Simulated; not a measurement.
# SnOYb3, a composed functional: a self-consistent calculation at fixed positions

Program: an electronic-structure code (development build), plane waves with its own PAW datasets. The cell matches entry 1535981 of the Crystallography Open Database, at 0.987 times its volume per atom.

## Input

Lengths are in Å, energies in eV and positions fractional. Keys for the starting density, mixing and convergence are left out.

```yaml
crystal:
  lattice:
    - [4.815392, 0.0, 0.0]
    - [0.0, 4.815392, 0.0]
    - [0.0, 0.0, 4.815392]
  atoms:
    - { symbol: Sn, position: [0.0, 0.0, 0.0] }
    - { symbol: O, position: [0.5, 0.5, 0.5] }
    - { symbol: Yb, position: [0.0, 0.5, 0.5] }
    - { symbol: Yb, position: [0.5, 0.0, 0.5] }
    - { symbol: Yb, position: [0.5, 0.5, 0.0] }
kpoints:
  mp_grid: { grid: [2, 2, 2], shift: [0, 0, 0] }
magnetization:
  spin_polarized: false
scf:
  occupations: { method: fermi_dirac }
hamiltonian:
  pseudopotentials: { kind: paw }
  xc:
    exchange: pbe
    correlation: pbe
    exx: { coeff: 0.109, omega: 0.153 }
basis:
  ecutwfc: 420
```

## Result

The hybrid ran on the mesh above. Its free energy and density were then corrected to a 4×4×4 mesh, by adding the change that a PBE run showed between the two meshes.

- Free energy: -47981.9049 eV per cell, -9596.3810 eV per atom (its zero depends on the PAW datasets)
- Valence electrons: 92
- k-points at the start of the run: 4
- Spin: not polarised

Electrons near each atom are the smooth valence density's integral over a sphere (radii in Å: Sn 1.40, O 0.95, Yb 1.40). The spheres may overlap, only waves up to 11 Å⁻¹ are summed, and the values aren't ionic charges.

| Atom | Electrons |
|---|---|
| Sn 1 | 12.33 |
| O 2 | 5.70 |
| Yb 3 | 22.15 |
| Yb 4 | 22.15 |
| Yb 5 | 22.15 |

Long-wave Fourier components of the smooth valence density, as its integral over the cell times exp(-iG·r), in electrons:

| h k l | d, Å | Re | Im |
|---|---|---|---|
| 0 0 1 | 4.815 | -14.4 | 0.00 |
| 0 1 0 | 4.815 | -14.4 | 0.00 |
| 1 0 0 | 4.815 | -14.4 | 0.00 |
| 0 1 1 | 3.405 | -3.76 | 0.00 |
| 0 1 -1 | 3.405 | -3.76 | 0.00 |
| 1 0 1 | 3.405 | -3.76 | 0.00 |
| 1 0 -1 | 3.405 | -3.76 | 0.00 |
| 1 1 0 | 3.405 | -3.76 | 0.00 |
| 1 -1 0 | 3.405 | -3.76 | 0.00 |
| 1 1 1 | 2.780 | 50.5 | 0.00 |
| 1 1 -1 | 2.780 | 50.5 | 0.00 |
| 1 -1 1 | 2.780 | 50.5 | 0.00 |
| 1 -1 -1 | 2.780 | 50.5 | 0.00 |
| 0 0 2 | 2.408 | 53.1 | 0.00 |

This state isn't known to be the ground state.
